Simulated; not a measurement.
# Cu6Se8P2, PBE: a self-consistent calculation at fixed positions

Program: an electronic-structure code (development build), plane waves with its own PAW datasets. The cell is a known structure type with other elements put in, at an estimated volume. It was generated, and needn't be a real material.

## Input

Lengths are in Å, energies in eV and positions fractional. Keys for the starting density, mixing and convergence are left out.

```yaml
crystal:
  lattice:
    - [6.779646, 0.0, 0.0]
    - [0.0, 7.797642, 0.0]
    - [0.0, 0.0, 6.485791]
  atoms:
    - { symbol: Cu, position: [0.165, 0.0, 0.5] }
    - { symbol: Cu, position: [0.835, 0.5, 0.0] }
    - { symbol: Se, position: [0.33, 0.255, 0.367] }
    - { symbol: Se, position: [0.67, 0.245, 0.867] }
    - { symbol: Se, position: [0.67, 0.755, 0.867] }
    - { symbol: Se, position: [0.33, 0.745, 0.367] }
    - { symbol: P, position: [0.82, 0.0, 0.0] }
    - { symbol: P, position: [0.18, 0.5, 0.5] }
    - { symbol: Cu, position: [0.333, 0.245, 0.99] }
    - { symbol: Cu, position: [0.667, 0.255, 0.49] }
    - { symbol: Cu, position: [0.667, 0.745, 0.49] }
    - { symbol: Cu, position: [0.333, 0.755, 0.99] }
    - { symbol: Se, position: [0.83, 0.0, 0.36] }
    - { symbol: Se, position: [0.17, 0.5, 0.86] }
    - { symbol: Se, position: [0.14, 0.0, 0.875] }
    - { symbol: Se, position: [0.86, 0.5, 0.375] }
kpoints:
  mp_grid: { grid: [3, 3, 3], shift: [0.0, 0.0, 0.5] }
magnetization:
  spin_polarized: false
scf:
  occupations: { method: fermi_dirac }
  lower_state_search: "off"
hamiltonian:
  pseudopotentials: { kind: paw }
  xc: pbe
basis:
  ecutwfc: 420
```

## Result

- Free energy: -85017.2587 eV per cell, -5313.5787 eV per atom (its zero depends on the PAW datasets)
- Energy extrapolated to zero smearing: -85017.2266 eV per cell
- Valence electrons: 252
- k-points at the start of the run: 8
- Spin: not polarised

Electrons near each atom are the smooth valence density's integral over a sphere (radii in Å: Cu 1.40, Se 1.40, P 1.39). The spheres may overlap, only waves up to 11 Å⁻¹ are summed, and the values aren't ionic charges.

| Atom | Electrons |
|---|---|
| Cu 1 | 18.54 |
| Cu 2 | 18.54 |
| Se 3 | 15.12 |
| Se 4 | 15.12 |
| Se 5 | 15.12 |
| Se 6 | 15.12 |
| P 7 | 4.62 |
| P 8 | 4.62 |
| Cu 9 | 18.58 |
| Cu 10 | 18.58 |
| Cu 11 | 18.58 |
| Cu 12 | 18.58 |
| Se 13 | 15.11 |
| Se 14 | 15.11 |
| Se 15 | 15.16 |
| Se 16 | 15.16 |

Long-wave Fourier components of the smooth valence density, as its integral over the cell times exp(-iG·r), in electrons:

| h k l | d, Å | Re | Im |
|---|---|---|---|
| 1 0 0 | 6.780 | -9.44 | 0.00 |
| 1 1 0 | 5.116 | 0.00 | -20.9 |
| 1 -1 0 | 5.116 | 0.00 | -20.9 |
| 0 1 1 | 4.986 | -22.3 | -0.32 |
| 0 1 -1 | 4.986 | -22.3 | 0.32 |
| 1 0 1 | 4.687 | 1.59 | -21.8 |
| 1 0 -1 | 4.687 | -1.59 | -21.8 |
| 1 1 1 | 4.017 | -12.1 | 1.31 |
| 1 1 -1 | 4.017 | -12.1 | -1.31 |
| 1 -1 1 | 4.017 | -12.1 | 1.31 |
| 1 -1 -1 | 4.017 | -12.1 | -1.31 |
| 0 2 0 | 3.899 | -27.0 | 0.00 |
| 2 0 0 | 3.390 | -90.0 | 0.00 |
| 1 2 0 | 3.380 | 96.2 | 0.00 |

This state isn't known to be the ground state.
